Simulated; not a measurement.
# Hg2Pt3O8, r2SCAN: a self-consistent calculation at fixed positions

Program: an electronic-structure code (development build), plane waves with its own PAW datasets. The cell is a crystal's, with a point defect. It was generated, and needn't be a real material.

## Input

Lengths are in Å, energies in eV and positions fractional. Keys for the starting density, mixing and convergence are left out.

```yaml
crystal:
  lattice:
    - [6.120026, -0.043329, 0.001852]
    - [-2.880346, 6.02222, 0.024171]
    - [-1.777137, -1.573037, 4.953849]
  atoms:
    - { symbol: Hg, position: [0.766213, 0.872562, 0.139045] }
    - { symbol: Hg, position: [0.234098, 0.133386, 0.866896] }
    - { symbol: Pt, position: [0.002926, 0.499039, 0.497179] }
    - { symbol: Pt, position: [0.014519, 0.497915, 0.987402] }
    - { symbol: Pt, position: [0.50763, 0.511883, 0.515499] }
    - { symbol: O, position: [0.602143, 0.2923, 0.37822] }
    - { symbol: O, position: [0.39442, 0.711926, 0.629774] }
    - { symbol: O, position: [0.325725, 0.489584, 0.090478] }
    - { symbol: O, position: [0.667768, 0.49995, 0.87756] }
    - { symbol: O, position: [0.166099, 0.855189, 0.167662] }
    - { symbol: O, position: [0.852754, 0.176429, 0.83273] }
    - { symbol: O, position: [0.158486, 0.282063, 0.492917] }
    - { symbol: O, position: [0.883203, 0.709557, 0.523288] }
kpoints:
  mp_grid: { grid: [4, 3, 4], shift: [0.0, 0.0, 0.5] }
magnetization:
  spin_polarized: false
scf:
  occupations: { method: cold, width: 0.0207 }
  lower_state_search: "off"
hamiltonian:
  pseudopotentials: { kind: paw }
  xc: r2scan
basis:
  ecutwfc: 500
```

## Result

- Free energy: -69795.9671 eV per cell, -5368.9205 eV per atom (its zero depends on the PAW datasets)
- Energy extrapolated to zero smearing: -69795.9673 eV per cell
- Valence electrons: 142
- k-points at the start of the run: 24
- Spin: not polarised

Electrons near each atom are the smooth valence density's integral over a sphere (radii in Å: Hg 1.40, Pt 1.40, O 0.95). The spheres may overlap, only waves up to 11 Å⁻¹ are summed, and the values aren't ionic charges.

| Atom | Electrons |
|---|---|
| Hg 1 | 18.26 |
| Hg 2 | 18.33 |
| Pt 3 | 17.43 |
| Pt 4 | 17.58 |
| Pt 5 | 17.64 |
| O 6 | 5.60 |
| O 7 | 5.67 |
| O 8 | 5.72 |
| O 9 | 5.67 |
| O 10 | 5.42 |
| O 11 | 5.56 |
| O 12 | 5.65 |
| O 13 | 5.70 |

Long-wave Fourier components of the smooth valence density, as its integral over the cell times exp(-iG·r), in electrons:

| h k l | d, Å | Re | Im |
|---|---|---|---|
| 0 1 0 | 5.724 | -32.6 | -0.58 |
| 1 -1 0 | 5.329 | 15.0 | 1.35 |
| 1 0 0 | 5.003 | 17.1 | -2.39 |
| 0 0 1 | 4.961 | 2.59 | 3.46 |
| 1 0 -1 | 4.611 | -0.33 | -1.78 |
| 0 1 -1 | 4.474 | 9.97 | 2.50 |
| 1 -1 -1 | 3.969 | -3.30 | 1.89 |
| 1 -1 1 | 3.367 | 6.05 | 2.41 |
| 1 -2 0 | 3.305 | 24.7 | -1.10 |
| 1 1 -1 | 3.303 | -36.1 | 0.50 |
| 0 1 1 | 3.291 | 36.2 | -5.51 |
| 1 1 0 | 3.075 | -15.8 | -0.40 |
| 1 0 1 | 2.960 | 21.0 | -1.73 |
| 2 -1 -1 | 2.955 | -25.3 | 3.02 |

This state isn't known to be the ground state.
